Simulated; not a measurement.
# K2Bi8Al2, a composed functional: a self-consistent calculation at fixed positions

Program: an electronic-structure code (development build), plane waves with its own PAW datasets. The cell is a slab in vacuum. It was generated, and needn't be a real material.

## Input

Lengths are in Å, energies in eV and positions fractional. Keys for the starting density, mixing and convergence are left out.

```yaml
crystal:
  lattice:
    - [7.401285, 0.0, 0.0]
    - [-0.004318, -7.296668, 0.0]
    - [0.0, 0.0, 24.45736035]
  atoms:
    - { symbol: K, position: [0.186741, 0.421082, 0.35459521] }
    - { symbol: K, position: [0.210468, 0.902128, 0.5285217] }
    - { symbol: Bi, position: [0.91769, 0.03426, 0.4181122] }
    - { symbol: Bi, position: [0.602461, 0.702292, 0.57678025] }
    - { symbol: Bi, position: [0.410189, 0.783596, 0.41195303] }
    - { symbol: Bi, position: [0.739551, 0.194273, 0.57581359] }
    - { symbol: Bi, position: [0.408922, 0.308365, 0.47529609] }
    - { symbol: Bi, position: [0.333375, 0.170332, 0.64307612] }
    - { symbol: Bi, position: [0.920999, 0.522731, 0.4631189] }
    - { symbol: Bi, position: [0.116315, 0.729053, 0.65245636] }
    - { symbol: Al, position: [0.688588, 0.94752, 0.34754364] }
    - { symbol: Al, position: [0.661102, 0.425077, 0.52274184] }
kpoints:
  mp_grid: { grid: [3, 3, 1], shift: [0.0, 0.5, 0.0] }
magnetization:
  spin_polarized: false
scf:
  occupations: { method: cold, width: 0.0196 }
  lower_state_search: "off"
hamiltonian:
  pseudopotentials: { kind: paw }
  xc: { exchange: rpbe, correlation: lda }
efield:
  axis: 3
  dipole_correction: true
basis:
  ecutwfc: 420
```

## Result

- Free energy: -104309.3332 eV per cell, -8692.4444 eV per atom (its zero depends on the PAW datasets)
- Energy extrapolated to zero smearing: -104309.3325 eV per cell
- Valence electrons: 144
- k-points at the start of the run: 5
- Spin: not polarised

Electrons near each atom are the smooth valence density's integral over a sphere (radii in Å: K 1.40, Bi 1.40, Al 1.40). The spheres may overlap, only waves up to 11 Å⁻¹ are summed, and the values aren't ionic charges.

| Atom | Electrons |
|---|---|
| K 1 | 7.83 |
| K 2 | 7.88 |
| Bi 3 | 12.88 |
| Bi 4 | 12.85 |
| Bi 5 | 12.80 |
| Bi 6 | 12.99 |
| Bi 7 | 12.94 |
| Bi 8 | 12.67 |
| Bi 9 | 12.88 |
| Bi 10 | 12.67 |
| Al 11 | 1.90 |
| Al 12 | 3.07 |

Long-wave Fourier components of the smooth valence density, as its integral over the cell times exp(-iG·r), in electrons:

| h k l | d, Å | Re | Im |
|---|---|---|---|
| 0 0 1 | 24.457 | -117 | 9.25 |
| 0 0 2 | 12.229 | 56.3 | -7.87 |
| 0 0 3 | 8.152 | 0.54 | -4.43 |
| 1 0 0 | 7.401 | -4.59 | -11.3 |
| 0 1 0 | 7.297 | 2.88 | 2.00 |
| 1 0 1 | 7.084 | 9.05 | -1.13 |
| 1 0 -1 | 7.084 | 2.26 | 8.13 |
| 0 1 1 | 6.992 | -1.83 | 3.87 |
| 0 1 -1 | 6.992 | -0.21 | -4.41 |
| 1 0 2 | 6.332 | -6.20 | 21.6 |
| 1 0 -2 | 6.332 | -7.93 | 2.27 |
| 0 1 2 | 6.266 | -4.27 | -8.50 |
| 0 1 -2 | 6.266 | -2.92 | 1.47 |
| 0 0 4 | 6.114 | -26.0 | 17.6 |

This state isn't known to be the ground state.
